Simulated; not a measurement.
# YGe2Rh2, PBE +U with spin-orbit coupling: a self-consistent calculation at fixed positions

Program: an electronic-structure code (development build), plane waves with its own PAW datasets. The cell matches entry 1538025 of the Crystallography Open Database, at 1.000 times its volume per atom.

## Input

Lengths are in Å, energies in eV and positions fractional. Keys for the starting density, mixing and convergence are left out.

```yaml
crystal:
  lattice:
    - [0.0, 4.102851, 0.0]
    - [4.102851, 0.0, 0.0]
    - [2.051426, 2.051426, -5.103315]
  atoms:
    - { symbol: "Y", position: [0.0, 0.0, 0.0] }
    - { symbol: Ge, position: [0.378, 0.378, 0.244] }
    - { symbol: Ge, position: [0.622, 0.622, 0.756] }
    - { symbol: Rh, position: [0.75, 0.25, 0.5], spin: 1, spin_axis: [0.34946, 0.34946, -0.86934] }
    - { symbol: Rh, position: [0.25, 0.75, 0.5], spin: 1, spin_axis: [0.34946, 0.34946, -0.86934] }
kpoints:
  mp_grid: { grid: [5, 5, 4], shift: [0.5, 0.5, 0.0] }
magnetization:
  noncollinear: true
  spin_orbit: true
scf:
  occupations: { method: fermi_dirac }
hamiltonian:
  pseudopotentials: { kind: paw_fr }
  xc: pbe
  hubbard:
    sites: [{ species: Rh, l: d, u_eff: 0.64 }]
    projectors: all-electron-ortho-atomic
basis:
  ecutwfc: 420
```

## Result

- Free energy: -25252.5158 eV per cell, -5050.5032 eV per atom (its zero depends on the PAW datasets)
- Energy extrapolated to zero smearing: -25252.4736 eV per cell
- Valence electrons: 73
- k-points at the start of the run: 33
- Spin: spinor wavefunctions, with every site's spin moment under 0.01 μB

Electrons near each atom are the smooth valence density's integral over a sphere (radii in Å: Y 1.40, Ge 1.40, Rh 1.40). The spheres may overlap, only waves up to 11 Å⁻¹ are summed, and the values aren't ionic charges.

| Atom | Electrons |
|---|---|
| Y 1 | 8.90 |
| Ge 2 | 13.45 |
| Ge 3 | 13.45 |
| Rh 4 | 16.51 |
| Rh 5 | 16.51 |

Eigenvalues of the Hubbard occupation matrices (spin and orbital together):

- Rh 4 4d: 0.75 0.75 0.83 0.83 0.85 0.85 0.87 0.87 0.89 0.89
- Rh 5 4d: 0.75 0.75 0.83 0.83 0.85 0.85 0.87 0.87 0.89 0.89

Long-wave Fourier components of the smooth valence density, as its integral over the cell times exp(-iG·r), in electrons:

| h k l | d, Å | Re | Im |
|---|---|---|---|
| 0 0 1 | 5.103 | -19.7 | 0.00 |
| 0 1 1 | 3.807 | -9.07 | 0.00 |
| 1 0 1 | 3.807 | -9.07 | 0.00 |
| 0 1 0 | 3.807 | -9.07 | 0.00 |
| 1 0 0 | 3.807 | -9.07 | 0.00 |
| 1 -1 0 | 2.901 | 3.07 | 0.00 |
| 1 1 1 | 2.901 | 3.07 | 0.00 |
| 0 1 2 | 2.619 | 16.2 | 0.00 |
| 1 0 2 | 2.619 | 16.2 | 0.00 |
| 0 1 -1 | 2.619 | 16.2 | 0.00 |
| 1 0 -1 | 2.619 | 16.2 | 0.00 |
| 0 0 2 | 2.552 | 4.97 | 0.00 |
| 1 1 2 | 2.522 | 22.9 | 0.00 |
| 1 -1 1 | 2.522 | 22.9 | 0.00 |

This state isn't known to be the ground state.
